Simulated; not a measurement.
# I3CsSn, a composed functional: a self-consistent calculation at fixed positions

Program: an electronic-structure code (development build), plane waves with its own PAW datasets. The cell is a known structure type with other elements put in, then strained and with its atoms displaced. It was generated, and needn't be a real material.

## Input

Lengths are in Å, energies in eV and positions fractional. Keys for the starting density, mixing and convergence are left out.

```yaml
crystal:
  lattice:
    - [4.379234, 2.348552, 3.251606]
    - [-4.422957, 2.38105, 3.281102]
    - [0.006282, -4.912583, 3.391184]
  atoms:
    - { symbol: I, position: [0.499133, 0.997183, 0.517179] }
    - { symbol: I, position: [0.507634, 0.500303, 0.991756] }
    - { symbol: I, position: [0.99939, 0.511389, 0.513235] }
    - { symbol: Cs, position: [0.016661, 0.005895, 0.012629] }
    - { symbol: Sn, position: [0.545504, 0.537989, 0.553175] }
kpoints:
  mp_grid: { grid: [3, 3, 3], shift: [0.5, 0.5, 0.5] }
magnetization:
  spin_polarized: false
scf:
  occupations: { method: fermi_dirac }
  lower_state_search: "off"
hamiltonian:
  pseudopotentials: { kind: paw }
  xc: { exchange: r2scan, correlation: pbe }
basis:
  ecutwfc: 500
```

## Result

- Free energy: -34310.9771 eV per cell, -6862.1954 eV per atom (its zero depends on the PAW datasets)
- Energy extrapolated to zero smearing: -34310.9725 eV per cell
- Valence electrons: 74
- k-points at the start of the run: 14
- Spin: not polarised

Electrons near each atom are the smooth valence density's integral over a sphere (radii in Å: I 1.40, Cs 1.40, Sn 1.40). The spheres may overlap, only waves up to 11 Å⁻¹ are summed, and the values aren't ionic charges.

| Atom | Electrons |
|---|---|
| I 1 | 15.16 |
| I 2 | 15.19 |
| I 3 | 15.18 |
| Cs 4 | 6.68 |
| Sn 5 | 12.25 |

Long-wave Fourier components of the smooth valence density, as its integral over the cell times exp(-iG·r), in electrons:

| h k l | d, Å | Re | Im |
|---|---|---|---|
| 0 1 0 | 5.976 | -19.6 | 3.87 |
| 0 0 1 | 5.968 | -19.3 | 6.88 |
| 1 0 0 | 5.915 | -19.5 | 3.29 |
| 1 -1 0 | 4.401 | 2.40 | -2.27 |
| 0 1 -1 | 4.261 | 2.37 | 0.40 |
| 1 0 -1 | 4.233 | 2.30 | 1.97 |
| 0 1 1 | 4.185 | 0.53 | -7.46 |
| 1 0 1 | 4.170 | 0.28 | -7.06 |
| 1 1 0 | 4.031 | 0.76 | -5.67 |
| 1 -1 1 | 3.545 | 29.9 | 1.40 |
| 1 -1 -1 | 3.539 | 29.4 | -0.73 |
| 1 1 -1 | 3.376 | 28.1 | 1.93 |
| 1 1 1 | 3.306 | 30.4 | 3.24 |
| 0 2 0 | 2.988 | 40.3 | -4.99 |

This state isn't known to be the ground state.
